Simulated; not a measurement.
# MnO, HSE06: a self-consistent calculation at fixed positions

Program: an electronic-structure code (development build), plane waves with its own PAW datasets. The cell is a known structure type with other elements put in, then strained and with its atoms displaced. It was generated, and needn't be a real material.

## Input

Lengths are in Å, energies in eV and positions fractional. Keys for the starting density, mixing and convergence are left out.

```yaml
crystal:
  lattice:
    - [0.04621, 2.009293, 2.032164]
    - [2.054261, 0.006557, 2.071817]
    - [2.060016, 2.054701, 0.000802]
  atoms:
    - { symbol: Mn, position: [0.994511, 0.007765, 0.989346], spin: 4.5 }
    - { symbol: O, position: [0.506231, 0.505239, 0.456802] }
kpoints:
  mp_grid: { grid: [5, 5, 5], shift: [0, 0, 0] }
magnetization:
  spin_polarized: true
scf:
  occupations: { method: gaussian, width: 0.136 }
hamiltonian:
  pseudopotentials: { kind: paw }
  xc: hse06
basis:
  ecutwfc: 420
```

## Result

The hybrid ran on the mesh above. Its free energy and density were then corrected to a 8×7×7 mesh, by adding the change that a PBE run showed between the two meshes.

- Free energy: -4465.3714 eV per cell, -2232.6857 eV per atom (its zero depends on the PAW datasets)
- Valence electrons: 21
- k-points at the start of the run: 63
- Spin: collinear
- Total spin moment of the cell: about 4.9 μB

Electrons near each atom are the smooth valence density's integral over a sphere (radii in Å: Mn 1.40, O 0.95). The spheres may overlap, only waves up to 11 Å⁻¹ are summed, and the values aren't ionic charges. The spin moments are the program's own, from other spheres that don't overlap.

| Atom | Electrons | Spin moment, μB |
|---|---|---|
| Mn 1 | 15.13 | 3.95 |
| O 2 | 5.93 | 0.30 |

Long-wave Fourier components of the smooth valence density, as its integral over the cell times exp(-iG·r), in electrons:

| h k l | d, Å | Re | Im |
|---|---|---|---|
| 1 1 1 | 2.374 | 5.18 | -0.28 |
| 0 0 1 | 2.373 | 5.24 | -0.42 |
| 0 1 0 | 2.363 | 5.10 | -0.31 |
| 1 0 0 | 2.303 | 5.03 | 0.44 |
| 1 1 0 | 2.051 | 11.0 | -0.34 |
| 0 1 1 | 2.033 | 10.8 | 0.89 |
| 1 0 1 | 2.028 | 10.8 | 1.51 |
| 1 2 1 | 1.459 | 6.76 | 0.30 |
| 0 1 -1 | 1.456 | 6.64 | -1.09 |
| 1 1 2 | 1.455 | 6.53 | 1.38 |
| 1 0 -1 | 1.430 | 6.44 | -0.66 |
| 2 1 1 | 1.428 | 6.47 | 0.69 |
| 1 -1 0 | 1.418 | 6.40 | 0.39 |
| 1 2 0 | 1.245 | 2.67 | -0.12 |

This state isn't known to be the ground state.
